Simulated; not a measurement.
# HF, PBE: a self-consistent calculation at fixed positions

Program: an electronic-structure code (development build), plane waves with its own PAW datasets. The system is an isolated atom, molecule or cluster in a periodic box.

## Input

Lengths are in Å, energies in eV and positions fractional. Keys for the starting density, mixing and convergence are left out.

```yaml
crystal:
  lattice:
    - [7.828685, 0.0, 0.0]
    - [0.0, 7.828685, 0.0]
    - [0.0, 0.0, 7.828685]
  atoms:
    - { symbol: H, position: [0.5, 0.5, 0.450404378], spin: 2.0 }
    - { symbol: F, position: [0.5, 0.5, 0.549595622] }
kpoints:
  mp_grid: { grid: [1, 1, 1], shift: [0.0, 0.0, 0.0] }
magnetization:
  spin_polarized: true
scf:
  occupations: { method: fermi_dirac }
hamiltonian:
  pseudopotentials: { kind: paw }
  xc: pbe
basis:
  ecutwfc: 420
```

## Result

- Free energy: -823.2225 eV per cell, -411.6113 eV per atom (its zero depends on the PAW datasets)
- Energy extrapolated to zero smearing: -823.2225 eV per cell
- Valence electrons: 8
- k-points at the start of the run: 1
- Spin: collinear, with every site's spin moment under 0.01 μB

Electrons near each atom are the smooth valence density's integral over a sphere (radii in Å: H 0.66, F 0.96). The spheres may overlap, only waves up to 11 Å⁻¹ are summed, and the values aren't ionic charges.

| Atom | Electrons |
|---|---|
| H 1 | 1.84 |
| F 2 | 6.94 |

Long-wave Fourier components of the smooth valence density, as its integral over the cell times exp(-iG·r), in electrons:

| h k l | d, Å | Re | Im |
|---|---|---|---|
| 0 0 1 | 7.829 | -7.30 | 2.01 |
| 0 1 0 | 7.829 | -7.63 | 0.00 |
| 1 0 0 | 7.829 | -7.63 | 0.00 |
| 0 1 1 | 5.536 | 6.97 | -1.91 |
| 0 1 -1 | 5.536 | 6.97 | 1.91 |
| 1 0 1 | 5.536 | 6.97 | -1.91 |
| 1 0 -1 | 5.536 | 6.97 | 1.91 |
| 1 1 0 | 5.536 | 7.28 | 0.00 |
| 1 -1 0 | 5.536 | 7.28 | 0.00 |
| 1 1 1 | 4.520 | -6.66 | 1.83 |
| 1 1 -1 | 4.520 | -6.66 | -1.83 |
| 1 -1 1 | 4.520 | -6.66 | 1.83 |
| 1 -1 -1 | 4.520 | -6.66 | -1.83 |
| 0 0 2 | 3.914 | 5.52 | -3.36 |

This state isn't known to be the ground state.
